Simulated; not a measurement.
# Ge2Ag2Ba, r2SCAN: a self-consistent calculation at fixed positions

Program: an electronic-structure code (development build), plane waves with its own PAW datasets. The cell is disordered. It was generated, and needn't be a real material.

## Input

Lengths are in Å, energies in eV and positions fractional. Keys for the starting density, mixing and convergence are left out.

```yaml
crystal:
  lattice:
    - [6.218414, 0.320444, 0.308324]
    - [0.501247, 4.392048, -0.13248]
    - [-0.331186, 0.43952, 4.596044]
  atoms:
    - { symbol: Ge, position: [0.97637, 0.930145, 0.171469] }
    - { symbol: Ge, position: [0.667718, 0.561379, 0.57056] }
    - { symbol: Ag, position: [0.567507, 0.826312, 0.062104] }
    - { symbol: Ag, position: [0.86235, 0.016493, 0.657572] }
    - { symbol: Ba, position: [0.219326, 0.410005, 0.859082] }
kpoints:
  mp_grid: { grid: [3, 4, 4], shift: [0.0, 0.0, 0.5] }
magnetization:
  spin_polarized: false
scf:
  occupations: { method: fermi_dirac }
  lower_state_search: "off"
hamiltonian:
  pseudopotentials: { kind: paw }
  xc: r2scan
basis:
  ecutwfc: 500
```

## Result

- Free energy: -29777.1457 eV per cell, -5955.4291 eV per atom (its zero depends on the PAW datasets)
- Energy extrapolated to zero smearing: -29777.1048 eV per cell
- Valence electrons: 76
- k-points at the start of the run: 24
- Spin: not polarised

Electrons near each atom are the smooth valence density's integral over a sphere (radii in Å: Ge 1.40, Ag 1.40, Ba 1.40). The spheres may overlap, only waves up to 11 Å⁻¹ are summed, and the values aren't ionic charges.

| Atom | Electrons |
|---|---|
| Ge 1 | 13.04 |
| Ge 2 | 12.91 |
| Ag 3 | 18.16 |
| Ag 4 | 18.42 |
| Ba 5 | 7.43 |

Long-wave Fourier components of the smooth valence density, as the integral over the cell of the density times exp(-iG·r), in electrons:

| h k l | d, Å | Re | Im |
|---|---|---|---|
| 1 0 0 | 6.149 | 3.20 | 25.6 |
| 0 0 1 | 4.620 | 4.75 | 6.53 |
| 0 1 0 | 4.356 | 17.5 | 18.3 |
| 1 1 0 | 3.866 | 6.40 | -0.26 |
| 1 0 -1 | 3.742 | -0.87 | -13.1 |
| 1 0 1 | 3.647 | -12.6 | -9.28 |
| 1 -1 0 | 3.308 | 26.0 | 19.0 |
| 0 1 1 | 3.269 | 18.6 | 3.12 |
| 0 1 -1 | 3.078 | -0.08 | 14.4 |
| 2 0 0 | 3.075 | 7.72 | -3.86 |
| 1 1 1 | 3.019 | -16.5 | 3.74 |
| 1 1 -1 | 2.913 | -9.44 | -2.21 |
| 1 -1 -1 | 2.769 | -0.30 | 9.10 |
| 2 1 0 | 2.732 | 26.4 | 28.4 |

This state isn't known to be the ground state.
